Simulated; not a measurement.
# Cu2Sc2O4, r2SCAN: a self-consistent calculation at fixed positions

Program: an electronic-structure code (development build), plane waves with its own PAW datasets. The cell matches entry 4000161 of the Crystallography Open Database, at 0.992 times its volume per atom.

## Input

Lengths are in Å, energies in eV and positions fractional. Keys for the starting density, mixing and convergence are left out.

```yaml
crystal:
  lattice:
    - [3.20811054, 0.0, 0.0]
    - [-1.60405527, 2.7783017, 0.0]
    - [0.0, 0.0, 11.3724243]
  atoms:
    - { symbol: Cu, position: [0.3333, 0.6667, 0.25] }
    - { symbol: Cu, position: [0.6666, 0.3333, 0.75] }
    - { symbol: Sc, position: [0.0, 0.0, 0.0] }
    - { symbol: Sc, position: [0.0, 0.0, 0.5] }
    - { symbol: O, position: [0.3333, 0.6667, 0.0895] }
    - { symbol: O, position: [0.6666, 0.3333, 0.5895] }
    - { symbol: O, position: [0.3333, 0.6667, 0.4105] }
    - { symbol: O, position: [0.6667, 0.3334, 0.9105] }
kpoints:
  mp_grid: { grid: [6, 6, 2], shift: [0.0, 0.0, 0.5] }
magnetization:
  spin_polarized: true
scf:
  occupations: { method: gaussian, width: 0.2669 }
hamiltonian:
  pseudopotentials: { kind: paw }
  xc: r2scan
basis:
  ecutwfc: 500
```

## Result

- Free energy: -19828.3619 eV per cell, -2478.5452 eV per atom (its zero depends on the PAW datasets)
- Energy extrapolated to zero smearing: -19828.3619 eV per cell
- Valence electrons: 84
- k-points at the start of the run: 36
- Spin: collinear, with every site's spin moment under 0.01 μB

Electrons near each atom are the smooth valence density's integral over a sphere (radii in Å: Cu 1.40, Sc 1.40, O 0.95). The spheres may overlap, only waves up to 11 Å⁻¹ are summed, and the values aren't ionic charges.

| Atom | Electrons |
|---|---|
| Cu 1 | 19.03 |
| Cu 2 | 19.03 |
| Sc 3 | 9.97 |
| Sc 4 | 9.97 |
| O 5 | 5.82 |
| O 6 | 5.82 |
| O 7 | 5.82 |
| O 8 | 5.82 |

Long-wave Fourier components of the smooth valence density, as its integral over the cell times exp(-iG·r), in electrons:

| h k l | d, Å | Re | Im |
|---|---|---|---|
| 0 0 2 | 5.686 | -7.15 | 0.00 |
| 0 0 4 | 2.843 | 29.6 | 0.00 |
| 1 0 0 | 2.778 | -10.9 | -0.01 |
| 1 -1 0 | 2.778 | -10.9 | -0.01 |
| 0 1 0 | 2.778 | -10.9 | 0.00 |
| 1 0 1 | 2.699 | -31.7 | -0.01 |
| 1 0 -1 | 2.699 | 31.7 | 0.01 |
| 1 -1 1 | 2.699 | 31.7 | 0.01 |
| 1 -1 -1 | 2.699 | -31.7 | -0.01 |
| 0 1 1 | 2.699 | 31.7 | 0.00 |
| 0 1 -1 | 2.699 | -31.7 | 0.00 |
| 1 0 2 | 2.496 | 20.4 | 0.01 |
| 1 0 -2 | 2.496 | 20.4 | 0.00 |
| 1 -1 2 | 2.496 | 20.4 | 0.00 |

This state isn't known to be the ground state.
